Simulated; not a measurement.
# Ca2Cu3S2O2, a composed functional: a self-consistent calculation at fixed positions

Program: an electronic-structure code (development build), plane waves with its own PAW datasets. The cell is a known structure type with other elements put in, at an estimated volume. It was generated, and needn't be a real material.

## Input

Lengths are in Å, energies in eV and positions fractional. Keys for the starting density, mixing and convergence are left out.

```yaml
crystal:
  lattice:
    - [0.0, 3.859186, 0.0]
    - [3.859186, 0.0, 0.0]
    - [1.929593, 1.929593, -8.967438]
  atoms:
    - { symbol: Ca, position: [0.5921, 0.5921, 0.8158] }
    - { symbol: Ca, position: [0.4079, 0.4079, 0.1842] }
    - { symbol: Cu, position: [0.0, 0.0, 0.0] }
    - { symbol: S, position: [0.171, 0.171, 0.658] }
    - { symbol: S, position: [0.829, 0.829, 0.342] }
    - { symbol: Cu, position: [0.25, 0.75, 0.5] }
    - { symbol: Cu, position: [0.75, 0.25, 0.5] }
    - { symbol: O, position: [0.0, 0.5, 0.0] }
    - { symbol: O, position: [0.5, 0.0, 0.0] }
kpoints:
  mp_grid: { grid: [5, 5, 2], shift: [0.0, 0.0, 0.0] }
magnetization:
  spin_polarized: false
scf:
  occupations: { method: fermi_dirac, width: 0.0875 }
  lower_state_search: "off"
hamiltonian:
  pseudopotentials: { kind: paw }
  xc: { exchange: r2scan, correlation: pbesol }
basis:
  ecutwfc: 500
```

## Result

- Free energy: -26523.6845 eV per cell, -2947.0761 eV per atom (its zero depends on the PAW datasets)
- Energy extrapolated to zero smearing: -26523.6766 eV per cell
- Valence electrons: 101
- k-points at the start of the run: 18
- Spin: not polarised

Electrons near each atom are the smooth valence density's integral over a sphere (radii in Å: Ca 1.40, Cu 1.40, S 1.32, O 0.95). The spheres may overlap, only waves up to 11 Å⁻¹ are summed, and the values aren't ionic charges.

| Atom | Electrons |
|---|---|
| Ca 1 | 8.33 |
| Ca 2 | 8.33 |
| Cu 3 | 19.24 |
| S 4 | 5.51 |
| S 5 | 5.51 |
| Cu 6 | 18.70 |
| Cu 7 | 18.70 |
| O 8 | 5.72 |
| O 9 | 5.72 |

Long-wave Fourier components of the smooth valence density, as its integral over the cell times exp(-iG·r), in electrons:

| h k l | d, Å | Re | Im |
|---|---|---|---|
| 0 0 1 | 8.967 | -5.30 | 0.00 |
| 0 0 2 | 4.484 | 47.5 | 0.00 |
| 0 1 0 | 3.773 | 8.21 | 0.00 |
| 0 1 1 | 3.773 | 8.21 | 0.00 |
| 1 0 0 | 3.773 | 8.21 | 0.00 |
| 1 0 1 | 3.773 | 8.21 | 0.00 |
| 0 1 2 | 3.242 | 10.8 | 0.00 |
| 0 1 -1 | 3.242 | 10.8 | 0.00 |
| 1 0 2 | 3.242 | 10.8 | 0.00 |
| 1 0 -1 | 3.242 | 10.8 | 0.00 |
| 0 0 3 | 2.989 | -11.0 | 0.00 |
| 1 1 1 | 2.729 | -7.86 | 0.00 |
| 1 -1 0 | 2.729 | -7.86 | 0.00 |
| 0 1 3 | 2.627 | 25.6 | 0.00 |

This state isn't known to be the ground state.
